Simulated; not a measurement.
# Au2Nd2, r2SCAN: a self-consistent calculation at fixed positions

Program: an electronic-structure code (development build), plane waves with its own PAW datasets. The cell is a known structure type with other elements put in, at an estimated volume. It was generated, and needn't be a real material.

## Input

Lengths are in Å, energies in eV and positions fractional. Keys for the starting density, mixing and convergence are left out.

```yaml
crystal:
  lattice:
    - [3.67584851, 0.0, 3.67584851]
    - [0.0, 3.67584851, 0.0]
    - [3.67584851, 0.0, -3.67584851]
  atoms:
    - { symbol: Au, position: [0.0, 0.0, 0.0] }
    - { symbol: Au, position: [0.5, 0.0, 0.5] }
    - { symbol: Nd, position: [0.0, 0.5, 0.5] }
    - { symbol: Nd, position: [0.5, 0.5, 0.0] }
kpoints:
  mp_grid: { grid: [4, 5, 4], shift: [0.0, 0.5, 0.0] }
magnetization:
  spin_polarized: true
scf:
  occupations: { method: fermi_dirac }
hamiltonian:
  pseudopotentials: { kind: paw }
  xc: r2scan
basis:
  ecutwfc: 500
```

## Result

- Free energy: -41021.2142 eV per cell, -10255.3035 eV per atom (its zero depends on the PAW datasets)
- Energy extrapolated to zero smearing: -41021.1211 eV per cell
- Valence electrons: 66
- k-points at the start of the run: 42 (the crystal's symmetry wasn't imposed)
- Spin: collinear
- Total spin moment of the cell: about 7.5 μB

Electrons near each atom are the smooth valence density's integral over a sphere (radii in Å: Au 1.40, Nd 1.40). The spheres may overlap, only waves up to 11 Å⁻¹ are summed, and the values aren't ionic charges. The spin moments are the program's own, from other spheres that don't overlap.

| Atom | Electrons | Spin moment, μB |
|---|---|---|
| Au 1 | 17.93 | 0.04 |
| Au 2 | 17.93 | 0.04 |
| Nd 3 | 11.57 | 3.50 |
| Nd 4 | 11.57 | 3.50 |

Long-wave Fourier components of the smooth valence density, as its integral over the cell times exp(-iG·r), in electrons:

| h k l | d, Å | Re | Im |
|---|---|---|---|
| 0 1 0 | 3.676 | 11.1 | 0.00 |
| 1 0 1 | 3.676 | 11.1 | 0.00 |
| 1 0 -1 | 3.676 | 11.1 | 0.00 |
| 0 0 2 | 2.599 | 31.1 | 0.00 |
| 1 1 1 | 2.599 | 31.1 | 0.00 |
| 1 1 -1 | 2.599 | 31.1 | 0.00 |
| 1 -1 1 | 2.599 | 31.1 | 0.00 |
| 1 -1 -1 | 2.599 | 31.1 | 0.00 |
| 2 0 0 | 2.599 | 31.1 | 0.00 |
| 0 1 2 | 2.122 | 7.69 | 0.00 |
| 0 1 -2 | 2.122 | 7.69 | 0.00 |
| 2 1 0 | 2.122 | 7.70 | 0.00 |
| 2 -1 0 | 2.122 | 7.69 | 0.00 |
| 0 2 0 | 1.838 | 17.1 | 0.00 |

This state isn't known to be the ground state. An open f shell has many self-consistent states, and a run often ends in a higher one.
